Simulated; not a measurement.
# Pb4Br8, a composed functional: a self-consistent calculation at fixed positions

Program: an electronic-structure code (development build), plane waves with its own PAW datasets. The cell matches entry 9009196 of the Crystallography Open Database, at 1.002 times its volume per atom.

## Input

Lengths are in Å, energies in eV and positions fractional. Keys for the starting density, mixing and convergence are left out.

```yaml
crystal:
  lattice:
    - [9.473085, 0.0, 0.0]
    - [0.0, 8.074038, 0.0]
    - [0.0, 0.0, 4.770568]
  atoms:
    - { symbol: Pb, position: [0.087, 0.265, 0.25] }
    - { symbol: Pb, position: [0.913, 0.735, 0.75] }
    - { symbol: Pb, position: [0.587, 0.235, 0.75] }
    - { symbol: Pb, position: [0.413, 0.765, 0.25] }
    - { symbol: Br, position: [0.07, 0.86, 0.25] }
    - { symbol: Br, position: [0.93, 0.14, 0.75] }
    - { symbol: Br, position: [0.57, 0.64, 0.75] }
    - { symbol: Br, position: [0.43, 0.36, 0.25] }
    - { symbol: Br, position: [0.83, 0.48, 0.25] }
    - { symbol: Br, position: [0.17, 0.52, 0.75] }
    - { symbol: Br, position: [0.33, 0.02, 0.75] }
    - { symbol: Br, position: [0.67, 0.98, 0.25] }
kpoints:
  mp_grid: { grid: [2, 3, 4], shift: [0.0, 0.5, 0.5] }
magnetization:
  spin_polarized: false
scf:
  occupations: { method: fermi_dirac }
  lower_state_search: "off"
hamiltonian:
  pseudopotentials: { kind: paw }
  xc: { exchange: { rpbe: 0.74, b88: 0.26 }, correlation: lda }
basis:
  ecutwfc: 420
```

## Result

- Free energy: -70760.3250 eV per cell, -5896.6937 eV per atom (its zero depends on the PAW datasets)
- Energy extrapolated to zero smearing: -70760.3250 eV per cell
- Valence electrons: 112
- k-points at the start of the run: 8
- Spin: not polarised

Electrons near each atom are the smooth valence density's integral over a sphere (radii in Å: Pb 1.40, Br 1.40). The spheres may overlap, only waves up to 11 Å⁻¹ are summed, and the values aren't ionic charges.

| Atom | Electrons |
|---|---|
| Pb 1 | 11.77 |
| Pb 2 | 11.77 |
| Pb 3 | 11.77 |
| Pb 4 | 11.77 |
| Br 5 | 6.14 |
| Br 6 | 6.14 |
| Br 7 | 6.14 |
| Br 8 | 6.14 |
| Br 9 | 6.11 |
| Br 10 | 6.11 |
| Br 11 | 6.11 |
| Br 12 | 6.11 |

Long-wave Fourier components of the smooth valence density, as its integral over the cell times exp(-iG·r), in electrons:

| h k l | d, Å | Re | Im |
|---|---|---|---|
| 1 1 0 | 6.145 | -1.49 | 0.00 |
| 1 -1 0 | 6.145 | -1.49 | 0.00 |
| 2 0 0 | 4.737 | 21.1 | 0.00 |
| 1 0 1 | 4.261 | -12.0 | 0.00 |
| 1 0 -1 | 4.261 | 12.0 | 0.00 |
| 2 1 0 | 4.085 | -21.3 | 0.00 |
| 2 -1 0 | 4.085 | 21.3 | 0.00 |
| 0 2 0 | 4.037 | -23.4 | 0.00 |
| 1 1 1 | 3.768 | -20.2 | 0.00 |
| 1 1 -1 | 3.768 | 20.2 | 0.00 |
| 1 -1 1 | 3.768 | 20.2 | 0.00 |
| 1 -1 -1 | 3.768 | -20.2 | 0.00 |
| 1 2 0 | 3.714 | 6.66 | 0.00 |
| 1 -2 0 | 3.714 | -6.66 | 0.00 |

This state isn't known to be the ground state.
